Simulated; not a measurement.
# Pt2In4, revPBE with spin-orbit coupling: a self-consistent calculation at fixed positions

Program: an electronic-structure code (development build), plane waves with its own PAW datasets. The cell is strained, with displaced atoms. It was generated, and needn't be a real material.

## Input

Lengths are in Å, energies in eV and positions fractional. Keys for the starting density, mixing and convergence are left out.

```yaml
crystal:
  lattice:
    - [-3.180959, 0.006233, 3.18729]
    - [3.171981, 0.007668, 3.178312]
    - [0.001435, 6.350607, 0.013901]
  atoms:
    - { symbol: Pt, position: [0.024085, 0.003082, 0.985802] }
    - { symbol: Pt, position: [0.484068, 0.496967, 0.491832] }
    - { symbol: In, position: [0.991136, 0.48666, 0.256163] }
    - { symbol: In, position: [0.517583, 0.974859, 0.754485] }
    - { symbol: In, position: [0.008278, 0.489264, 0.745913] }
    - { symbol: In, position: [0.487305, 0.978666, 0.264923] }
kpoints:
  mp_grid: { grid: [4, 4, 3], shift: [0.5, 0.0, 0.0] }
magnetization:
  noncollinear: true
  spin_orbit: true
scf:
  occupations: { method: fermi_dirac }
hamiltonian:
  pseudopotentials: { kind: paw_fr }
  xc: revpbe
basis:
  ecutwfc: 420
```

## Result

- Free energy: -47559.9987 eV per cell, -7926.6665 eV per atom (its zero depends on the PAW datasets)
- Energy extrapolated to zero smearing: -47559.9462 eV per cell
- Valence electrons: 88
- k-points at the start of the run: 24
- Spin: spinor wavefunctions, with every site's spin moment under 0.01 μB

Electrons near each atom are the smooth valence density's integral over a sphere (radii in Å: Pt 1.40, In 1.40). The spheres may overlap, only waves up to 11 Å⁻¹ are summed, and the values aren't ionic charges.

| Atom | Electrons |
|---|---|
| Pt 1 | 17.12 |
| Pt 2 | 17.19 |
| In 3 | 11.55 |
| In 4 | 11.57 |
| In 5 | 11.58 |
| In 6 | 11.57 |

Long-wave Fourier components of the smooth valence density, as its integral over the cell times exp(-iG·r), in electrons:

| h k l | d, Å | Re | Im |
|---|---|---|---|
| 0 0 1 | 6.351 | -1.49 | 0.66 |
| 1 0 0 | 4.503 | -0.03 | -3.26 |
| 0 1 0 | 4.490 | -0.17 | 0.83 |
| 1 0 1 | 3.678 | 24.7 | 1.24 |
| 0 1 1 | 3.672 | 25.1 | 1.75 |
| 1 0 -1 | 3.668 | 25.9 | -2.36 |
| 0 1 -1 | 3.660 | 25.7 | -1.86 |
| 1 1 0 | 3.183 | -8.75 | -3.88 |
| 1 -1 0 | 3.176 | -8.54 | 3.12 |
| 0 0 2 | 3.175 | -8.83 | 5.35 |
| 1 1 1 | 2.850 | -1.03 | -2.68 |
| 1 -1 -1 | 2.841 | 2.87 | -2.87 |
| 1 1 -1 | 2.840 | 2.66 | -2.92 |
| 1 -1 1 | 2.840 | -1.15 | -1.58 |

This state isn't known to be the ground state.
